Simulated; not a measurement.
# Sc2Ge2Au2, r2SCAN: a self-consistent calculation at fixed positions

Program: an electronic-structure code (development build), plane waves with its own PAW datasets. The cell is strained, with displaced atoms. It was generated, and needn't be a real material.

## Input

Lengths are in Å, energies in eV and positions fractional. Keys for the starting density, mixing and convergence are left out.

```yaml
crystal:
  lattice:
    - [2.098867, 3.6938, -0.013476]
    - [-2.146325, 3.7212, -0.028636]
    - [0.02409, -0.038635, 6.749545]
  atoms:
    - { symbol: Sc, position: [0.02029, 0.98837, 0.997712] }
    - { symbol: Sc, position: [0.005276, 0.997903, 0.491302] }
    - { symbol: Ge, position: [0.320203, 0.335113, 0.28878] }
    - { symbol: Ge, position: [0.663427, 0.694925, 0.797317] }
    - { symbol: Au, position: [0.339916, 0.314906, 0.70441] }
    - { symbol: Au, position: [0.669187, 0.670551, 0.201053] }
kpoints:
  mp_grid: { grid: [5, 5, 3], shift: [0.0, 0.0, 0.5] }
magnetization:
  spin_polarized: false
scf:
  occupations: { method: fermi_dirac }
  lower_state_search: "off"
hamiltonian:
  pseudopotentials: { kind: paw }
  xc: r2scan
basis:
  ecutwfc: 500
```

## Result

- Free energy: -39218.4294 eV per cell, -6536.4049 eV per atom (its zero depends on the PAW datasets)
- Energy extrapolated to zero smearing: -39218.4096 eV per cell
- Valence electrons: 88
- k-points at the start of the run: 38
- Spin: not polarised

Electrons near each atom are the smooth valence density's integral over a sphere (radii in Å: Sc 1.40, Ge 1.40, Au 1.40). The spheres may overlap, only waves up to 11 Å⁻¹ are summed, and the values aren't ionic charges.

| Atom | Electrons |
|---|---|
| Sc 1 | 9.60 |
| Sc 2 | 9.53 |
| Ge 3 | 13.31 |
| Ge 4 | 13.33 |
| Au 5 | 18.17 |
| Au 6 | 18.23 |

Long-wave Fourier components of the smooth valence density, as the integral over the cell of the density times exp(-iG·r), in electrons:

| h k l | d, Å | Re | Im |
|---|---|---|---|
| 0 0 1 | 6.749 | 1.02 | -0.45 |
| 1 1 0 | 3.707 | -13.2 | -0.26 |
| 0 1 0 | 3.704 | -6.45 | 0.96 |
| 1 0 0 | 3.664 | -9.51 | -1.31 |
| 0 0 2 | 3.374 | -25.2 | -2.80 |
| 1 1 -1 | 3.265 | 3.87 | -9.51 |
| 0 1 -1 | 3.264 | -4.14 | 9.55 |
| 1 1 1 | 3.234 | -4.83 | -11.9 |
| 0 1 1 | 3.231 | 3.74 | 14.3 |
| 1 0 1 | 3.220 | 2.86 | 8.67 |
| 1 0 -1 | 3.219 | -3.82 | 12.1 |
| 1 1 -2 | 2.510 | 28.2 | -2.53 |
| 0 1 -2 | 2.509 | 24.9 | -0.91 |
| 1 0 2 | 2.483 | 25.4 | 1.84 |

This state isn't known to be the ground state.
